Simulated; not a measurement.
# F12Co2Rb4, r2SCAN: a self-consistent calculation at fixed positions

Program: an electronic-structure code (development build), plane waves with its own PAW datasets. The cell is a crystal's, with a point defect. It was generated, and needn't be a real material.

## Input

Lengths are in Å, energies in eV and positions fractional. Keys for the starting density, mixing and convergence are left out.

```yaml
crystal:
  lattice:
    - [-4.35902, 8.404646, 4.507872]
    - [4.222497, 0.030887, 4.309576]
    - [4.35338, 4.249501, -0.099996]
  atoms:
    - { symbol: F, position: [0.401217, 0.61259, 0.192509], spin: 0.0 }
    - { symbol: F, position: [0.904243, 0.108945, 0.179517], spin: 0.0 }
    - { symbol: F, position: [0.105405, 0.901507, 0.184303], spin: 0.0 }
    - { symbol: F, position: [0.593608, 0.406196, 0.195973], spin: 0.0 }
    - { symbol: F, position: [0.097074, 0.895431, 0.816934], spin: 0.0 }
    - { symbol: F, position: [0.596809, 0.405712, 0.809889], spin: 0.0 }
    - { symbol: F, position: [0.404902, 0.587636, 0.81087], spin: 0.0 }
    - { symbol: F, position: [0.907375, 0.103276, 0.796509], spin: 0.0 }
    - { symbol: F, position: [0.102561, 0.290666, 0.803631], spin: 0.0 }
    - { symbol: F, position: [0.60287, 0.807363, 0.798167], spin: 0.0 }
    - { symbol: F, position: [0.402216, 0.207373, 0.209676], spin: 0.0 }
    - { symbol: Co, position: [0.899496, 0.712455, 0.189848], spin: 3.0 }
    - { symbol: Rb, position: [0.117191, 0.37829, 0.258443], spin: 0.0 }
    - { symbol: Rb, position: [0.629973, 0.879161, 0.252196], spin: 0.0 }
    - { symbol: Rb, position: [0.385246, 0.128793, 0.754741], spin: 0.0 }
    - { symbol: Rb, position: [0.885714, 0.635475, 0.734683], spin: 0.0 }
    - { symbol: F, position: [0.000406, 0.998393, 0.986396], spin: 0.0 }
    - { symbol: Co, position: [0.495958, 0.499544, 0.010525], spin: -3.0 }
kpoints:
  mp_grid: { grid: [2, 4, 4], shift: [0.0, 0.5, 0.0] }
magnetization:
  spin_polarized: true
scf:
  occupations: { method: fermi_dirac }
hamiltonian:
  pseudopotentials: { kind: paw }
  xc: r2scan
total_charge: 1
basis:
  ecutwfc: 500
```

## Result

- Free energy: -33085.6291 eV per cell, -1838.0905 eV per atom (its zero depends on the PAW datasets)
- Energy extrapolated to zero smearing: -33085.5246 eV per cell
- Valence electrons: 153
- k-points at the start of the run: 16
- Spin: collinear
- Total spin moment of the cell: about -1.1 μB

Electrons near each atom are the smooth valence density's integral over a sphere (radii in Å: F 0.96, Co 1.39, Rb 1.40). The spheres may overlap, only waves up to 11 Å⁻¹ are summed, and the values aren't ionic charges. The spin moments are the program's own, from other spheres that don't overlap.

| Atom | Electrons | Spin moment, μB |
|---|---|---|
| F 1 | 6.78 | -0.04 |
| F 2 | 6.66 | -0.10 |
| F 3 | 6.61 | -0.12 |
| F 4 | 6.85 | -0.07 |
| F 5 | 6.64 | -0.34 |
| F 6 | 6.78 | -0.02 |
| F 7 | 6.83 | -0.09 |
| F 8 | 6.66 | -0.19 |
| F 9 | 6.52 | -0.56 |
| F 10 | 6.72 | 0.02 |
| F 11 | 6.77 | 0.01 |
| Co 12 | 16.49 | 1.72 |
| Rb 13 | 7.43 | 0.00 |
| Rb 14 | 7.44 | 0.00 |
| Rb 15 | 7.44 | 0.00 |
| Rb 16 | 7.45 | 0.00 |
| F 17 | 6.80 | -0.58 |
| Co 18 | 21.08 | -0.88 |

Long-wave Fourier components of the smooth valence density, as its integral over the cell times exp(-iG·r), in electrons:

| h k l | d, Å | Re | Im |
|---|---|---|---|
| 1 0 0 | 10.059 | -1.80 | 4.94 |
| 0 1 0 | 5.209 | -9.75 | 8.25 |
| 0 1 1 | 5.165 | -0.41 | 7.13 |
| 1 0 1 | 5.157 | -1.48 | -3.65 |
| 0 0 1 | 5.080 | 50.3 | -7.99 |
| 2 0 0 | 5.029 | 50.9 | 8.05 |
| 1 1 1 | 4.931 | 49.3 | 7.03 |
| 1 -1 0 | 4.883 | 48.8 | -7.02 |
| 1 1 0 | 4.406 | 20.7 | 6.84 |
| 1 -1 -1 | 4.318 | 35.1 | -0.49 |
| 2 0 1 | 4.218 | 35.5 | 1.89 |
| 1 0 -1 | 4.094 | -9.03 | 5.03 |
| 2 1 1 | 3.937 | -10.4 | 9.16 |
| 2 -1 0 | 3.869 | -2.88 | -3.58 |

This state isn't known to be the ground state.
